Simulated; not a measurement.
# O6NiReAs2, r2SCAN: a self-consistent calculation at fixed positions

Program: an electronic-structure code (development build), plane waves with its own PAW datasets. The cell is a known structure type with other elements put in, at an estimated volume. It was generated, and needn't be a real material.

## Input

Lengths are in Å, energies in eV and positions fractional. Keys for the starting density, mixing and convergence are left out.

```yaml
crystal:
  lattice:
    - [0.0, 5.22837723, 0.0]
    - [5.22837723, 0.0, 0.0]
    - [2.61418912, 2.61418912, -3.71939864]
  atoms:
    - { symbol: O, position: [0.2426, 0.2426, 0.5148] }
    - { symbol: O, position: [0.7574, 0.7574, 0.4852] }
    - { symbol: Ni, position: [0.5, 0.5, 0.0] }
    - { symbol: Re, position: [0.0, 0.0, 0.0] }
    - { symbol: As, position: [0.75, 0.25, 0.5] }
    - { symbol: As, position: [0.25, 0.75, 0.5] }
    - { symbol: O, position: [0.2187, 0.2689, 0.0] }
    - { symbol: O, position: [0.2689, 0.7813, 0.0] }
    - { symbol: O, position: [0.7813, 0.7311, 0.0] }
    - { symbol: O, position: [0.7311, 0.2187, 0.0] }
kpoints:
  mp_grid: { grid: [4, 4, 5], shift: [0.0, 0.0, 0.0] }
magnetization:
  spin_polarized: false
scf:
  occupations: { method: fermi_dirac }
  lower_state_search: "off"
hamiltonian:
  pseudopotentials: { kind: paw }
  xc: r2scan
basis:
  ecutwfc: 500
```

## Result

- Free energy: -29854.5146 eV per cell, -2985.4515 eV per atom (its zero depends on the PAW datasets)
- Energy extrapolated to zero smearing: -29854.3673 eV per cell
- Valence electrons: 99
- k-points at the start of the run: 42
- Spin: not polarised

Electrons near each atom are the smooth valence density's integral over a sphere (radii in Å: O 0.95, Ni 1.38, Re 1.40, As 1.40). The spheres may overlap, only waves up to 11 Å⁻¹ are summed, and the values aren't ionic charges.

| Atom | Electrons |
|---|---|
| O 1 | 5.82 |
| O 2 | 5.82 |
| Ni 3 | 18.74 |
| Re 4 | 16.14 |
| As 5 | 13.51 |
| As 6 | 13.51 |
| O 7 | 5.83 |
| O 8 | 5.83 |
| O 9 | 5.83 |
| O 10 | 5.83 |

Long-wave Fourier components of the smooth valence density, as its integral over the cell times exp(-iG·r), in electrons:

| h k l | d, Å | Re | Im |
|---|---|---|---|
| 0 1 0 | 4.277 | -3.42 | 0.00 |
| 0 1 1 | 4.277 | -3.42 | 0.00 |
| 1 0 0 | 4.277 | -3.42 | 0.00 |
| 1 0 1 | 4.277 | -3.42 | 0.00 |
| 0 0 1 | 3.719 | 12.0 | 0.00 |
| 1 1 1 | 3.697 | 11.5 | 0.00 |
| 1 -1 0 | 3.697 | 11.5 | 0.00 |
| 1 1 0 | 2.622 | 29.1 | 0.00 |
| 1 -1 1 | 2.622 | 29.1 | 0.00 |
| 1 1 2 | 2.622 | 29.1 | 0.00 |
| 1 -1 -1 | 2.622 | 29.1 | 0.00 |
| 0 2 1 | 2.614 | 30.2 | 0.00 |
| 2 0 1 | 2.614 | 30.2 | 0.00 |
| 0 1 2 | 2.240 | -6.31 | 0.00 |

This state isn't known to be the ground state.
